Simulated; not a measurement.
# Pt3As, a composed functional: a self-consistent calculation at fixed positions

Program: an electronic-structure code (development build), plane waves with its own PAW datasets. The cell is a known structure type with other elements put in, at an estimated volume. It was generated, and needn't be a real material.

## Input

Lengths are in Å, energies in eV and positions fractional. Keys for the starting density, mixing and convergence are left out.

```yaml
crystal:
  lattice:
    - [4.020754, 0.0, 0.0]
    - [0.0, 4.020754, 0.0]
    - [0.0, 0.0, 4.020754]
  atoms:
    - { symbol: Pt, position: [0.0, 0.5, 0.5] }
    - { symbol: Pt, position: [0.5, 0.0, 0.5] }
    - { symbol: Pt, position: [0.5, 0.5, 0.0] }
    - { symbol: As, position: [0.0, 0.0, 0.0] }
kpoints:
  mp_grid: { grid: [5, 5, 5], shift: [0.0, 0.0, 0.0] }
magnetization:
  spin_polarized: false
scf:
  occupations: { method: fermi_dirac, width: 0.0181 }
  lower_state_search: "off"
hamiltonian:
  pseudopotentials: { kind: paw }
  xc:
    exchange: { pbe: { weight: 1.0, kappa: 0.717, mu: 0.2331 } }
    correlation: pbesol
basis:
  ecutwfc: 420
```

## Result

- Free energy: -42535.1973 eV per cell, -10633.7993 eV per atom (its zero depends on the PAW datasets)
- Energy extrapolated to zero smearing: -42535.1948 eV per cell
- Valence electrons: 69
- k-points at the start of the run: 10
- Spin: not polarised

Electrons near each atom are the smooth valence density's integral over a sphere (radii in Å: Pt 1.40, As 1.40). The spheres may overlap, only waves up to 11 Å⁻¹ are summed, and the values aren't ionic charges.

| Atom | Electrons |
|---|---|
| Pt 1 | 16.97 |
| Pt 2 | 16.97 |
| Pt 3 | 16.97 |
| As 4 | 13.88 |

Long-wave Fourier components of the smooth valence density, as its integral over the cell times exp(-iG·r), in electrons:

| h k l | d, Å | Re | Im |
|---|---|---|---|
| 0 0 1 | 4.021 | -1.80 | 0.00 |
| 0 1 0 | 4.021 | -1.80 | 0.00 |
| 1 0 0 | 4.021 | -1.80 | 0.00 |
| 0 1 1 | 2.843 | -0.70 | 0.00 |
| 0 1 -1 | 2.843 | -0.70 | 0.00 |
| 1 0 1 | 2.843 | -0.70 | 0.00 |
| 1 0 -1 | 2.843 | -0.70 | 0.00 |
| 1 1 0 | 2.843 | -0.70 | 0.00 |
| 1 -1 0 | 2.843 | -0.70 | 0.00 |
| 1 1 1 | 2.321 | 32.4 | 0.00 |
| 1 1 -1 | 2.321 | 32.4 | 0.00 |
| 1 -1 1 | 2.321 | 32.4 | 0.00 |
| 1 -1 -1 | 2.321 | 32.4 | 0.00 |
| 0 0 2 | 2.010 | 26.5 | 0.00 |

This state isn't known to be the ground state.
